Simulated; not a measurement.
# Co2Si2Y, a composed functional +U: a self-consistent calculation at fixed positions

Program: an electronic-structure code (development build), plane waves with its own PAW datasets. The cell is a known structure type with other elements put in, then strained and with its atoms displaced. It was generated, and needn't be a real material.

## Input

Lengths are in Å, energies in eV and positions fractional. Keys for the starting density, mixing and convergence are left out.

```yaml
crystal:
  lattice:
    - [0.007066, 3.807783, -0.034603]
    - [3.771534, 0.007066, 0.004646]
    - [1.883216, 1.95273, -4.943452]
  atoms:
    - { symbol: Co, position: [0.716607, 0.253137, 0.505845] }
    - { symbol: Co, position: [0.231656, 0.757839, 0.50137] }
    - { symbol: Si, position: [0.348505, 0.354295, 0.258616] }
    - { symbol: Si, position: [0.621016, 0.659368, 0.74721] }
    - { symbol: "Y", position: [0.008347, 0.036428, 0.009042] }
kpoints:
  mp_grid: { grid: [5, 5, 4], shift: [0.5, 0.0, 0.5] }
magnetization:
  spin_polarized: false
scf:
  occupations: { method: fermi_dirac }
  lower_state_search: "off"
hamiltonian:
  pseudopotentials: { kind: paw }
  xc: { exchange: { pbe: 0.23, b88: 0.77 }, correlation: pbesol }
  hubbard:
    projectors: all-electron-ortho-atomic
    sites: [{ species: Co, l: d, u: 4.71, j: 0.53 }]
basis:
  ecutwfc: 420
```

## Result

- Free energy: -15418.2743 eV per cell, -3083.6549 eV per atom (its zero depends on the PAW datasets)
- Energy extrapolated to zero smearing: -15418.2458 eV per cell
- Valence electrons: 53
- k-points at the start of the run: 50
- Spin: not polarised

Electrons near each atom are the smooth valence density's integral over a sphere (radii in Å: Co 1.39, Si 1.40, Y 1.40). The spheres may overlap, only waves up to 11 Å⁻¹ are summed, and the values aren't ionic charges.

| Atom | Electrons |
|---|---|
| Co 1 | 17.36 |
| Co 2 | 17.37 |
| Si 3 | 4.00 |
| Si 4 | 3.99 |
| Y 5 | 9.04 |

Eigenvalues of the Hubbard occupation matrices (for one spin):

- Co 1 3d: 0.66 0.79 0.86 0.86 0.91
- Co 2 3d: 0.66 0.79 0.86 0.86 0.91

Long-wave Fourier components of the smooth valence density, as its integral over the cell times exp(-iG·r), in electrons:

| h k l | d, Å | Re | Im |
|---|---|---|---|
| 0 0 1 | 4.928 | -22.4 | 0.23 |
| 1 0 1 | 3.574 | 4.79 | -0.77 |
| 1 0 0 | 3.530 | 2.87 | -0.76 |
| 0 1 0 | 3.525 | 4.67 | -1.38 |
| 0 1 1 | 3.519 | 3.39 | -1.62 |
| 1 1 1 | 2.684 | -18.0 | -3.97 |
| 1 -1 0 | 2.674 | -17.4 | -3.68 |
| 1 0 2 | 2.510 | 4.50 | -0.70 |
| 0 1 -1 | 2.480 | 4.28 | -0.73 |
| 0 1 2 | 2.474 | 4.20 | -1.40 |
| 1 0 -1 | 2.465 | 6.23 | 0.35 |
| 0 0 2 | 2.464 | 25.4 | -1.45 |
| 1 1 2 | 2.368 | 25.5 | 0.39 |
| 1 -1 1 | 2.365 | 25.2 | 4.24 |

This state isn't known to be the ground state.
